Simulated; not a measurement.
# Cs2AuC2, r2SCAN: a self-consistent calculation at fixed positions

Program: an electronic-structure code (development build), plane waves with its own PAW datasets. The cell is a known structure type with other elements put in, then strained and with its atoms displaced. It was generated, and needn't be a real material.

## Input

Lengths are in Å, energies in eV and positions fractional. Keys for the starting density, mixing and convergence are left out.

```yaml
crystal:
  lattice:
    - [2.791214, 4.891501, -0.084883]
    - [-2.838556, 4.918833, -0.015881]
    - [-0.065002, -0.054804, 5.382503]
  atoms:
    - { symbol: Cs, position: [0.339046, 0.32155, 0.274197] }
    - { symbol: Cs, position: [0.662834, 0.673801, 0.761252] }
    - { symbol: Au, position: [0.011711, 0.017149, 0.98713] }
    - { symbol: C, position: [0.012991, 0.986052, 0.380886] }
    - { symbol: C, position: [0.989785, 0.993247, 0.612088] }
kpoints:
  mp_grid: { grid: [4, 4, 4], shift: [0.5, 0.0, 0.0] }
magnetization:
  spin_polarized: false
scf:
  occupations: { method: fermi_dirac }
  lower_state_search: "off"
hamiltonian:
  pseudopotentials: { kind: paw }
  xc: r2scan
basis:
  ecutwfc: 500
```

## Result

- Free energy: -25037.8264 eV per cell, -5007.5653 eV per atom (its zero depends on the PAW datasets)
- Energy extrapolated to zero smearing: -25037.7813 eV per cell
- Valence electrons: 45
- k-points at the start of the run: 32
- Spin: not polarised

Electrons near each atom are the smooth valence density's integral over a sphere (radii in Å: Cs 1.40, Au 1.40, C 1.06). The spheres may overlap, only waves up to 11 Å⁻¹ are summed, and the values aren't ionic charges.

| Atom | Electrons |
|---|---|
| Cs 1 | 6.70 |
| Cs 2 | 6.70 |
| Au 3 | 18.04 |
| C 4 | 4.24 |
| C 5 | 4.29 |

Long-wave Fourier components of the smooth valence density, as its integral over the cell times exp(-iG·r), in electrons:

| h k l | d, Å | Re | Im |
|---|---|---|---|
| 0 0 1 | 5.380 | 10.5 | 1.26 |
| 1 1 0 | 4.904 | 16.2 | -2.52 |
| 0 1 0 | 4.903 | 17.3 | -1.36 |
| 1 0 0 | 4.861 | 16.4 | -1.20 |
| 1 0 -1 | 3.664 | 16.8 | -1.21 |
| 1 1 -1 | 3.662 | 2.20 | -4.51 |
| 0 1 1 | 3.644 | 2.19 | -0.05 |
| 0 1 -1 | 3.604 | 16.4 | -1.80 |
| 1 1 1 | 3.588 | 16.1 | -2.47 |
| 1 0 1 | 3.552 | 2.34 | 0.81 |
| 1 2 0 | 2.840 | 20.1 | -2.50 |
| 2 1 0 | 2.815 | 19.9 | -2.55 |
| 1 -1 0 | 2.814 | 20.3 | -0.05 |
| 0 0 2 | 2.690 | 6.48 | 2.76 |

This state isn't known to be the ground state.
